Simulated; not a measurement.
# Pt3Er, PBE +U with spin-orbit coupling: a self-consistent calculation at fixed positions

Program: an electronic-structure code (development build), plane waves with its own PAW datasets. The cell is a known structure type with other elements put in, at an estimated volume. It was generated, and needn't be a real material.

## Input

Lengths are in Å, energies in eV and positions fractional. Keys for the starting density, mixing and convergence are left out.

```yaml
crystal:
  lattice:
    - [4.034044, 0.0, 0.0]
    - [0.0, 4.034044, 0.0]
    - [0.0, 0.0, 4.034044]
  atoms:
    - { symbol: Pt, position: [0.0, 0.5, 0.5] }
    - { symbol: Pt, position: [0.5, 0.0, 0.5] }
    - { symbol: Pt, position: [0.5, 0.5, 0.0] }
    - { symbol: Er, position: [0.0, 0.0, 0.0] }
kpoints:
  mp_grid: { grid: [5, 5, 5], shift: [0.5, 0.5, 0.5] }
magnetization:
  noncollinear: true
  spin_orbit: true
scf:
  occupations: { method: fermi_dirac }
hamiltonian:
  pseudopotentials: { kind: paw_fr }
  xc: pbe
  hubbard:
    projectors: all-electron-ortho-atomic
    sites: [{ species: Pt, l: d, u_eff: 7.48 }]
basis:
  ecutwfc: 420
```

## Result

- Free energy: -49767.6610 eV per cell, -12441.9152 eV per atom (its zero depends on the PAW datasets)
- Energy extrapolated to zero smearing: -49767.4108 eV per cell
- Valence electrons: 76
- k-points at the start of the run: 10
- Spin: spinor wavefunctions, with every site's spin moment under 0.01 μB

Electrons near each atom are the smooth valence density's integral over a sphere (radii in Å: Pt 1.40, Er 1.40). The spheres may overlap, only waves up to 11 Å⁻¹ are summed, and the values aren't ionic charges.

| Atom | Electrons |
|---|---|
| Pt 1 | 17.23 |
| Pt 2 | 17.23 |
| Pt 3 | 17.23 |
| Er 4 | 20.13 |

Eigenvalues of the Hubbard occupation matrices (spin and orbital together):

- Pt 1 5d: 0.90 0.90 0.92 0.92 0.93 0.93 0.95 0.95 0.96 0.96
- Pt 2 5d: 0.90 0.90 0.92 0.92 0.93 0.93 0.95 0.95 0.96 0.96
- Pt 3 5d: 0.90 0.90 0.92 0.92 0.93 0.93 0.95 0.95 0.96 0.96

Long-wave Fourier components of the smooth valence density, as its integral over the cell times exp(-iG·r), in electrons:

| h k l | d, Å | Re | Im |
|---|---|---|---|
| 0 0 1 | 4.034 | 3.36 | 0.00 |
| 0 1 0 | 4.034 | 3.36 | 0.00 |
| 1 0 0 | 4.034 | 3.36 | 0.00 |
| 0 1 1 | 2.853 | 3.53 | 0.00 |
| 0 1 -1 | 2.853 | 3.53 | 0.00 |
| 1 0 1 | 2.853 | 3.53 | 0.00 |
| 1 0 -1 | 2.853 | 3.53 | 0.00 |
| 1 1 0 | 2.853 | 3.53 | 0.00 |
| 1 -1 0 | 2.853 | 3.53 | 0.00 |
| 1 1 1 | 2.329 | 36.4 | 0.00 |
| 1 1 -1 | 2.329 | 36.4 | 0.00 |
| 1 -1 1 | 2.329 | 36.4 | 0.00 |
| 1 -1 -1 | 2.329 | 36.4 | 0.00 |
| 0 0 2 | 2.017 | 29.8 | 0.00 |

A later search on this cell and these settings reached a lower state, so the state above isn't the ground state. An open f shell has many self-consistent states, and a run often ends in a higher one.
